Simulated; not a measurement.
# Cu2Ti4S8, r2SCAN: a self-consistent calculation at fixed positions

Program: an electronic-structure code (development build), plane waves with its own PAW datasets. The cell is strained, with displaced atoms. It was generated, and needn't be a real material.

## Input

Lengths are in Å, energies in eV and positions fractional. Keys for the starting density, mixing and convergence are left out.

```yaml
crystal:
  lattice:
    - [0.01343, 4.833322, 4.866077]
    - [4.891175, -0.013776, 4.893284]
    - [4.877857, 4.847212, -0.000459]
  atoms:
    - { symbol: Cu, position: [0.106199, 0.142716, 0.135067] }
    - { symbol: Cu, position: [0.866451, 0.890446, 0.880875] }
    - { symbol: Ti, position: [0.505662, 0.494635, 0.510246] }
    - { symbol: Ti, position: [0.013773, 0.470706, 0.500387] }
    - { symbol: Ti, position: [0.493426, 0.508451, 0.992882] }
    - { symbol: Ti, position: [0.509985, 0.998824, 0.493662] }
    - { symbol: S, position: [0.255584, 0.243703, 0.280386] }
    - { symbol: S, position: [0.245749, 0.77733, 0.737167] }
    - { symbol: S, position: [0.297955, 0.226601, 0.724047] }
    - { symbol: S, position: [0.737911, 0.276444, 0.723667] }
    - { symbol: S, position: [0.722624, 0.280968, 0.264392] }
    - { symbol: S, position: [0.789724, 0.735007, 0.724364] }
    - { symbol: S, position: [0.268993, 0.747531, 0.24719] }
    - { symbol: S, position: [0.732587, 0.736764, 0.271511] }
kpoints:
  mp_grid: { grid: [3, 3, 3], shift: [0.0, 0.5, 0.0] }
magnetization:
  spin_polarized: false
scf:
  occupations: { method: fermi_dirac }
  lower_state_search: "off"
hamiltonian:
  pseudopotentials: { kind: paw }
  xc: r2scan
basis:
  ecutwfc: 500
```

## Result

- Free energy: -30543.4296 eV per cell, -2181.6735 eV per atom (its zero depends on the PAW datasets)
- Energy extrapolated to zero smearing: -30543.3188 eV per cell
- Valence electrons: 134
- k-points at the start of the run: 14
- Spin: not polarised

Electrons near each atom are the smooth valence density's integral over a sphere (radii in Å: Cu 1.40, Ti 1.40, S 1.32). The spheres may overlap, only waves up to 11 Å⁻¹ are summed, and the values aren't ionic charges.

| Atom | Electrons |
|---|---|
| Cu 1 | 18.91 |
| Cu 2 | 19.12 |
| Ti 3 | 11.56 |
| Ti 4 | 11.27 |
| Ti 5 | 10.98 |
| Ti 6 | 11.36 |
| S 7 | 5.74 |
| S 8 | 5.63 |
| S 9 | 5.64 |
| S 10 | 5.78 |
| S 11 | 5.71 |
| S 12 | 5.53 |
| S 13 | 5.52 |
| S 14 | 5.65 |

Long-wave Fourier components of the smooth valence density, as the integral over the cell of the density times exp(-iG·r), in electrons:

| h k l | d, Å | Re | Im |
|---|---|---|---|
| 0 1 0 | 5.642 | 3.42 | -3.93 |
| 0 0 1 | 5.622 | -0.50 | -0.56 |
| 1 1 1 | 5.621 | -4.49 | 3.32 |
| 1 0 0 | 5.600 | 2.63 | 1.87 |
| 1 1 0 | 4.880 | 1.02 | -1.68 |
| 0 1 1 | 4.878 | -0.64 | 3.67 |
| 1 0 1 | 4.847 | 0.90 | -0.26 |
| 1 2 1 | 3.459 | -29.7 | 3.03 |
| 0 1 -1 | 3.449 | 30.6 | 1.49 |
| 1 0 -1 | 3.440 | 30.6 | 2.77 |
| 1 1 2 | 3.438 | -30.7 | 1.96 |
| 1 -1 0 | 3.438 | 30.2 | 3.88 |
| 2 1 1 | 3.429 | -30.4 | -2.16 |
| 1 2 0 | 2.950 | -34.2 | 5.16 |

This state isn't known to be the ground state.
